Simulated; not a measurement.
# Br8Tl2PdHg2, r2SCAN: a self-consistent calculation at fixed positions

Program: an electronic-structure code (development build), plane waves with its own PAW datasets. The cell is a known structure type with other elements put in, then strained and with its atoms displaced. It was generated, and needn't be a real material.

## Input

Lengths are in Å, energies in eV and positions fractional. Keys for the starting density, mixing and convergence are left out.

```yaml
crystal:
  lattice:
    - [5.707254, 3.401327, -0.006909]
    - [5.711646, -3.408742, 0.001346]
    - [3.248197, 0.009184, -9.270384]
  atoms:
    - { symbol: Br, position: [0.909604, 0.906437, 0.707978] }
    - { symbol: Br, position: [0.063271, 0.117112, 0.296847] }
    - { symbol: Tl, position: [0.402484, 0.399914, 0.838995] }
    - { symbol: Tl, position: [0.595444, 0.630886, 0.12156] }
    - { symbol: Pd, position: [0.018871, 0.029329, 0.969267] }
    - { symbol: Br, position: [0.353419, 0.39221, 0.481434] }
    - { symbol: Br, position: [0.674591, 0.590583, 0.515715] }
    - { symbol: Hg, position: [0.102622, 0.141923, 0.609957] }
    - { symbol: Hg, position: [0.85689, 0.852704, 0.397147] }
    - { symbol: Br, position: [0.890891, 0.367327, 0.872536] }
    - { symbol: Br, position: [0.652582, 0.105033, 0.147328] }
    - { symbol: Br, position: [0.138738, 0.604881, 0.130552] }
    - { symbol: Br, position: [0.385174, 0.875893, 0.855686] }
kpoints:
  mp_grid: { grid: [3, 3, 2], shift: [0.0, 0.0, 0.0] }
magnetization:
  spin_polarized: false
scf:
  occupations: { method: gaussian, width: 0.0631 }
  lower_state_search: "off"
hamiltonian:
  pseudopotentials: { kind: paw }
  xc: r2scan
basis:
  ecutwfc: 500
```

## Result

- Free energy: -79906.8961 eV per cell, -6146.6843 eV per atom (its zero depends on the PAW datasets)
- Energy extrapolated to zero smearing: -79906.8961 eV per cell
- Valence electrons: 140
- k-points at the start of the run: 10
- Spin: not polarised

Electrons near each atom are the smooth valence density's integral over a sphere (radii in Å: Br 1.40, Tl 1.40, Pd 1.40, Hg 1.40). The spheres may overlap, only waves up to 11 Å⁻¹ are summed, and the values aren't ionic charges.

| Atom | Electrons |
|---|---|
| Br 1 | 6.21 |
| Br 2 | 6.08 |
| Tl 3 | 11.15 |
| Tl 4 | 11.18 |
| Pd 5 | 17.89 |
| Br 6 | 6.02 |
| Br 7 | 6.13 |
| Hg 8 | 18.57 |
| Hg 9 | 18.53 |
| Br 10 | 6.70 |
| Br 11 | 6.15 |
| Br 12 | 6.10 |
| Br 13 | 6.34 |

Long-wave Fourier components of the smooth valence density, as its integral over the cell times exp(-iG·r), in electrons:

| h k l | d, Å | Re | Im |
|---|---|---|---|
| 0 0 1 | 9.269 | 2.47 | 5.47 |
| 0 1 0 | 5.762 | 20.8 | -2.37 |
| 1 0 0 | 5.751 | 27.1 | 2.57 |
| 1 1 1 | 5.519 | 33.6 | 0.07 |
| 1 1 0 | 5.387 | 19.1 | -5.44 |
| 1 0 1 | 5.333 | 8.57 | -0.64 |
| 0 1 1 | 5.330 | 15.0 | 1.42 |
| 0 0 2 | 4.634 | 15.5 | 4.63 |
| 0 1 -1 | 4.549 | -24.0 | -2.62 |
| 1 0 -1 | 4.537 | -27.7 | -7.17 |
| 1 1 2 | 4.284 | -18.1 | -5.52 |
| 1 1 -1 | 4.104 | 5.02 | -12.3 |
| 1 0 2 | 3.972 | 4.52 | 5.25 |
| 0 1 2 | 3.966 | -0.71 | 5.49 |

This state isn't known to be the ground state.
